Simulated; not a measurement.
# Cs2H6B6, PBE: a self-consistent calculation at fixed positions

Program: an electronic-structure code (development build), plane waves with its own PAW datasets. The cell matches entry 1540351 of the Crystallography Open Database, at 1.033 times its volume per atom.

## Input

Lengths are in Å, energies in eV and positions fractional. Keys for the starting density, mixing and convergence are left out.

```yaml
crystal:
  lattice:
    - [0.0, 4.83348, 4.83348]
    - [4.83348, 0.0, 4.83348]
    - [4.83348, 4.83348, 0.0]
  atoms:
    - { symbol: Cs, position: [0.25, 0.25, 0.25] }
    - { symbol: Cs, position: [0.75, 0.75, 0.75] }
    - { symbol: H, position: [0.7565, 0.2435, 0.2435] }
    - { symbol: H, position: [0.2435, 0.7565, 0.2435] }
    - { symbol: H, position: [0.2435, 0.7565, 0.7565] }
    - { symbol: H, position: [0.7565, 0.2435, 0.7565] }
    - { symbol: H, position: [0.2435, 0.2435, 0.7565] }
    - { symbol: H, position: [0.7565, 0.7565, 0.2435] }
    - { symbol: B, position: [0.8726, 0.1274, 0.1274] }
    - { symbol: B, position: [0.1274, 0.8726, 0.1274] }
    - { symbol: B, position: [0.1274, 0.8726, 0.8726] }
    - { symbol: B, position: [0.8726, 0.1274, 0.8726] }
    - { symbol: B, position: [0.1274, 0.1274, 0.8726] }
    - { symbol: B, position: [0.8726, 0.8726, 0.1274] }
kpoints:
  mp_grid: { grid: [3, 3, 3], shift: [0.0, 0.0, 0.0] }
magnetization:
  spin_polarized: false
scf:
  occupations: { method: fermi_dirac }
  lower_state_search: "off"
hamiltonian:
  pseudopotentials: { kind: paw }
  xc: pbe
basis:
  ecutwfc: 420
```

## Result

- Free energy: -12376.1161 eV per cell, -884.0083 eV per atom (its zero depends on the PAW datasets)
- Energy extrapolated to zero smearing: -12376.1161 eV per cell
- Valence electrons: 42
- k-points at the start of the run: 4
- Spin: not polarised

Electrons near each atom are the smooth valence density's integral over a sphere (radii in Å: Cs 1.40, H 0.66, B 1.15). The spheres may overlap, only waves up to 11 Å⁻¹ are summed, and the values aren't ionic charges.

| Atom | Electrons |
|---|---|
| Cs 1 | 6.68 |
| Cs 2 | 6.68 |
| H 3 | 0.84 |
| H 4 | 0.84 |
| H 5 | 0.84 |
| H 6 | 0.84 |
| H 7 | 0.84 |
| H 8 | 0.84 |
| B 9 | 3.65 |
| B 10 | 3.65 |
| B 11 | 3.65 |
| B 12 | 3.65 |
| B 13 | 3.65 |
| B 14 | 3.65 |

Long-wave Fourier components of the smooth valence density, as its integral over the cell times exp(-iG·r), in electrons:

| h k l | d, Å | Re | Im |
|---|---|---|---|
| 0 0 1 | 5.581 | 10.5 | 0.00 |
| 0 1 0 | 5.581 | 10.5 | 0.00 |
| 1 0 0 | 5.581 | 10.5 | 0.00 |
| 1 1 1 | 5.581 | 10.5 | 0.00 |
| 0 1 1 | 4.833 | -0.49 | 0.00 |
| 1 0 1 | 4.833 | -0.49 | 0.00 |
| 1 1 0 | 4.833 | -0.49 | 0.00 |
| 0 1 -1 | 3.418 | 9.17 | 0.00 |
| 1 0 -1 | 3.418 | 9.17 | 0.00 |
| 1 1 2 | 3.418 | 9.17 | 0.00 |
| 1 2 1 | 3.418 | 9.17 | 0.00 |
| 1 -1 0 | 3.418 | 9.17 | 0.00 |
| 2 1 1 | 3.418 | 9.17 | 0.00 |
| 0 1 2 | 2.915 | 1.64 | 0.00 |

This state isn't known to be the ground state.
